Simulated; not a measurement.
# FeO5, LC-ωPBE: a self-consistent calculation at fixed positions

Program: an electronic-structure code (development build), plane waves with its own PAW datasets. The system is an isolated atom, molecule or cluster in a periodic box.

## Input

Lengths are in Å, energies in eV and positions fractional. Keys for the starting density, mixing and convergence are left out.

```yaml
crystal:
  lattice:
    - [14.348107, 0.0, 0.0]
    - [0.0, 14.348107, 0.0]
    - [0.0, 0.0, 14.348107]
  atoms:
    - { symbol: Fe, position: [0.5, 0.5, 0.5], spin: 4 }
    - { symbol: O, position: [0.620710174, 0.5, 0.5] }
    - { symbol: O, position: [0.439644913, 0.604538077, 0.5] }
    - { symbol: O, position: [0.439644913, 0.395461923, 0.5] }
    - { symbol: O, position: [0.5, 0.5, 0.620710174] }
    - { symbol: O, position: [0.5, 0.5, 0.379289826] }
kpoints:
  mp_grid: { grid: [1, 1, 1], shift: [0, 0, 0] }
magnetization:
  spin_polarized: true
scf:
  occupations: { method: fermi_dirac, width: 0.0316 }
hamiltonian:
  pseudopotentials: { kind: paw }
  xc: lc_wpbe
total_charge: 1
basis:
  ecutwfc: 420
```

## Result

- Free energy: -7294.4041 eV per cell, -1215.7340 eV per atom (its zero depends on the PAW datasets)
- Energy extrapolated to zero smearing: -7294.4041 eV per cell
- Valence electrons: 45
- k-points at the start of the run: 1
- Spin: collinear
- Total spin moment of the cell: about -1.0 μB

Electrons near each atom are the smooth valence density's integral over a sphere (radii in Å: Fe 1.40, O 0.95). The spheres may overlap, only waves up to 11 Å⁻¹ are summed, and the values aren't ionic charges. The spin moments are the program's own, from other spheres that don't overlap.

| Atom | Electrons | Spin moment, μB |
|---|---|---|
| Fe 1 | 18.55 | -0.01 |
| O 2 | 5.31 | -0.87 |
| O 3 | 5.30 | 0.95 |
| O 4 | 5.31 | -0.87 |
| O 5 | 5.20 | -1.36 |
| O 6 | 5.20 | 1.35 |

Long-wave Fourier components of the smooth valence density, as its integral over the cell times exp(-iG·r), in electrons:

| h k l | d, Å | Re | Im |
|---|---|---|---|
| 0 0 1 | 14.348 | -41.2 | 0.00 |
| 0 1 0 | 14.348 | -41.8 | -0.01 |
| 1 0 0 | 14.348 | -41.8 | -0.30 |
| 0 1 1 | 10.146 | 38.1 | 0.00 |
| 0 1 -1 | 10.146 | 38.1 | 0.01 |
| 1 0 1 | 10.146 | 38.1 | 0.29 |
| 1 0 -1 | 10.146 | 38.1 | 0.30 |
| 1 1 0 | 10.146 | 39.0 | -0.58 |
| 1 -1 0 | 10.146 | 39.0 | -0.59 |
| 1 1 1 | 8.284 | -35.3 | 0.57 |
| 1 1 -1 | 8.284 | -35.3 | 0.56 |
| 1 -1 1 | 8.284 | -35.3 | 0.59 |
| 1 -1 -1 | 8.284 | -35.3 | 0.58 |
| 0 0 2 | 7.174 | 32.0 | -0.01 |

This state isn't known to be the ground state.
